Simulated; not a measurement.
# Rh3V, a composed functional: a self-consistent calculation at fixed positions

Program: an electronic-structure code (development build), plane waves with its own PAW datasets. The cell is a known structure type with other elements put in, at an estimated volume. It was generated, and needn't be a real material.

## Input

Lengths are in Å, energies in eV and positions fractional. Keys for the starting density, mixing and convergence are left out.

```yaml
crystal:
  lattice:
    - [3.784809, 0.0, 0.0]
    - [0.0, 3.784809, 0.0]
    - [0.0, 0.0, 3.784809]
  atoms:
    - { symbol: Rh, position: [0.0, 0.5, 0.5] }
    - { symbol: Rh, position: [0.5, 0.0, 0.5] }
    - { symbol: Rh, position: [0.5, 0.5, 0.0] }
    - { symbol: V, position: [0.0, 0.0, 0.0] }
kpoints:
  mp_grid: { grid: [5, 5, 5], shift: [0.0, 0.0, 0.0] }
magnetization:
  spin_polarized: false
scf:
  occupations: { method: fermi_dirac }
  lower_state_search: "off"
hamiltonian:
  pseudopotentials: { kind: paw }
  xc:
    exchange: { pbe: { weight: 1.0, kappa: 0.92, mu: 0.1782 } }
    correlation: lyp
basis:
  ecutwfc: 420
```

## Result

- Free energy: -22014.2125 eV per cell, -5503.5531 eV per atom (its zero depends on the PAW datasets)
- Energy extrapolated to zero smearing: -22014.1539 eV per cell
- Valence electrons: 64
- k-points at the start of the run: 10
- Spin: not polarised

Electrons near each atom are the smooth valence density's integral over a sphere (radii in Å: Rh 1.40, V 1.40). The spheres may overlap, only waves up to 11 Å⁻¹ are summed, and the values aren't ionic charges.

| Atom | Electrons |
|---|---|
| Rh 1 | 16.53 |
| Rh 2 | 16.53 |
| Rh 3 | 16.53 |
| V 4 | 12.38 |

Long-wave Fourier components of the smooth valence density, as its integral over the cell times exp(-iG·r), in electrons:

| h k l | d, Å | Re | Im |
|---|---|---|---|
| 0 0 1 | 3.785 | -2.96 | 0.00 |
| 0 1 0 | 3.785 | -2.96 | 0.00 |
| 1 0 0 | 3.785 | -2.96 | 0.00 |
| 0 1 1 | 2.676 | -2.04 | 0.00 |
| 0 1 -1 | 2.676 | -2.04 | 0.00 |
| 1 0 1 | 2.676 | -2.04 | 0.00 |
| 1 0 -1 | 2.676 | -2.04 | 0.00 |
| 1 1 0 | 2.676 | -2.04 | 0.00 |
| 1 -1 0 | 2.676 | -2.04 | 0.00 |
| 1 1 1 | 2.185 | 28.9 | 0.00 |
| 1 1 -1 | 2.185 | 28.9 | 0.00 |
| 1 -1 1 | 2.185 | 28.9 | 0.00 |
| 1 -1 -1 | 2.185 | 28.9 | 0.00 |
| 0 0 2 | 1.892 | 23.5 | 0.00 |

This state isn't known to be the ground state.
